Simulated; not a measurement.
# TeF4, PBE0: a self-consistent calculation at fixed positions

Program: an electronic-structure code (development build), plane waves with its own PAW datasets. The system is an isolated atom, molecule or cluster in a periodic box.

## Input

Lengths are in Å, energies in eV and positions fractional. Keys for the starting density, mixing and convergence are left out.

```yaml
crystal:
  lattice:
    - [10.881751, 0.0, 0.0]
    - [0.0, 10.881751, 0.0]
    - [0.0, 0.0, 10.881751]
  atoms:
    - { symbol: Te, position: [0.5, 0.5, 0.5] }
    - { symbol: F, position: [0.663777342, 0.5, 0.5] }
    - { symbol: F, position: [0.5, 0.663777342, 0.5] }
    - { symbol: F, position: [0.336222658, 0.5, 0.5] }
    - { symbol: F, position: [0.5, 0.336222658, 0.5] }
kpoints:
  mp_grid: { grid: [1, 1, 1], shift: [0, 0, 0] }
magnetization:
  spin_polarized: false
scf:
  occupations: { method: fermi_dirac }
hamiltonian:
  pseudopotentials: { kind: paw }
  xc: pbe0
basis:
  ecutwfc: 420
```

## Result

- Free energy: -10210.9801 eV per cell, -2042.1960 eV per atom (its zero depends on the PAW datasets)
- Valence electrons: 44
- k-points at the start of the run: 1
- Spin: not polarised

Electrons near each atom are the smooth valence density's integral over a sphere (radii in Å: Te 1.40, F 0.96). The spheres may overlap, only waves up to 11 Å⁻¹ are summed, and the values aren't ionic charges.

| Atom | Electrons |
|---|---|
| Te 1 | 15.75 |
| F 2 | 6.83 |
| F 3 | 6.83 |
| F 4 | 6.83 |
| F 5 | 6.83 |

Long-wave Fourier components of the smooth valence density, as its integral over the cell times exp(-iG·r), in electrons:

| h k l | d, Å | Re | Im |
|---|---|---|---|
| 0 0 1 | 10.882 | -42.7 | 0.00 |
| 0 1 0 | 10.882 | -35.8 | 0.00 |
| 1 0 0 | 10.882 | -35.8 | 0.00 |
| 0 1 1 | 7.695 | 34.7 | 0.00 |
| 0 1 -1 | 7.695 | 34.7 | 0.00 |
| 1 0 1 | 7.695 | 34.7 | 0.00 |
| 1 0 -1 | 7.695 | 34.7 | 0.00 |
| 1 1 0 | 7.695 | 27.9 | 0.00 |
| 1 -1 0 | 7.695 | 27.9 | 0.00 |
| 1 1 1 | 6.283 | -27.1 | 0.00 |
| 1 1 -1 | 6.283 | -27.1 | 0.00 |
| 1 -1 1 | 6.283 | -27.1 | 0.00 |
| 1 -1 -1 | 6.283 | -27.1 | 0.00 |
| 0 0 2 | 5.441 | 39.2 | 0.00 |

This state isn't known to be the ground state.
